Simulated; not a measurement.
# S4SbCu3, r2SCAN: a self-consistent calculation at fixed positions

Program: an electronic-structure code (development build), plane waves with its own PAW datasets. The cell matches entry 8104122 of the Crystallography Open Database, at 1.049 times its volume per atom.

## Input

Lengths are in Å, energies in eV and positions fractional. Keys for the starting density, mixing and convergence are left out.

```yaml
crystal:
  lattice:
    - [-2.73891965, 2.73891965, 5.46823725]
    - [2.73891965, -2.73891965, 5.46823725]
    - [2.73891965, 2.73891965, -5.46823725]
  atoms:
    - { symbol: S, position: [0.61685, 0.61685, 0.49154] }
    - { symbol: S, position: [0.38315, 0.87469, 0.0] }
    - { symbol: S, position: [0.12531, 0.12531, 0.50846] }
    - { symbol: S, position: [0.87469, 0.38315, 0.0] }
    - { symbol: Sb, position: [0.0, 0.0, 0.0] }
    - { symbol: Cu, position: [0.25, 0.75, 0.5] }
    - { symbol: Cu, position: [0.75, 0.25, 0.5] }
    - { symbol: Cu, position: [0.5, 0.5, 0.0] }
kpoints:
  mp_grid: { grid: [4, 4, 5], shift: [0.5, 0.5, 0.5] }
magnetization:
  spin_polarized: false
scf:
  occupations: { method: fermi_dirac }
  lower_state_search: "off"
hamiltonian:
  pseudopotentials: { kind: paw }
  xc: r2scan
basis:
  ecutwfc: 500
```

## Result

- Free energy: -30018.4461 eV per cell, -3752.3058 eV per atom (its zero depends on the PAW datasets)
- Energy extrapolated to zero smearing: -30018.4305 eV per cell
- Valence electrons: 96
- k-points at the start of the run: 26
- Spin: not polarised

Electrons near each atom are the smooth valence density's integral over a sphere (radii in Å: S 1.32, Sb 1.40, Cu 1.40). The spheres may overlap, only waves up to 11 Å⁻¹ are summed, and the values aren't ionic charges.

| Atom | Electrons |
|---|---|
| S 1 | 5.41 |
| S 2 | 5.41 |
| S 3 | 5.41 |
| S 4 | 5.41 |
| Sb 5 | 13.16 |
| Cu 6 | 18.65 |
| Cu 7 | 18.65 |
| Cu 8 | 18.58 |

Long-wave Fourier components of the smooth valence density, as its integral over the cell times exp(-iG·r), in electrons:

| h k l | d, Å | Re | Im |
|---|---|---|---|
| 1 1 -1 | 5.468 | -6.00 | 0.00 |
| 0 1 0 | 4.898 | -5.59 | 0.00 |
| 0 1 -1 | 4.898 | -5.59 | 0.00 |
| 1 0 0 | 4.898 | -5.59 | 0.00 |
| 1 0 -1 | 4.898 | -5.59 | 0.00 |
| 0 0 1 | 3.873 | -5.69 | 0.00 |
| 1 -1 0 | 3.873 | -5.68 | 0.00 |
| 0 2 -1 | 3.161 | 53.8 | 11.4 |
| 1 1 0 | 3.161 | 53.8 | -11.4 |
| 1 1 -2 | 3.161 | 53.8 | -11.4 |
| 2 0 -1 | 3.161 | 53.8 | 11.4 |
| 1 2 -2 | 3.035 | -5.71 | 0.00 |
| 1 2 -1 | 3.035 | -5.71 | 0.00 |
| 2 1 -2 | 3.035 | -5.71 | 0.00 |

This state isn't known to be the ground state.
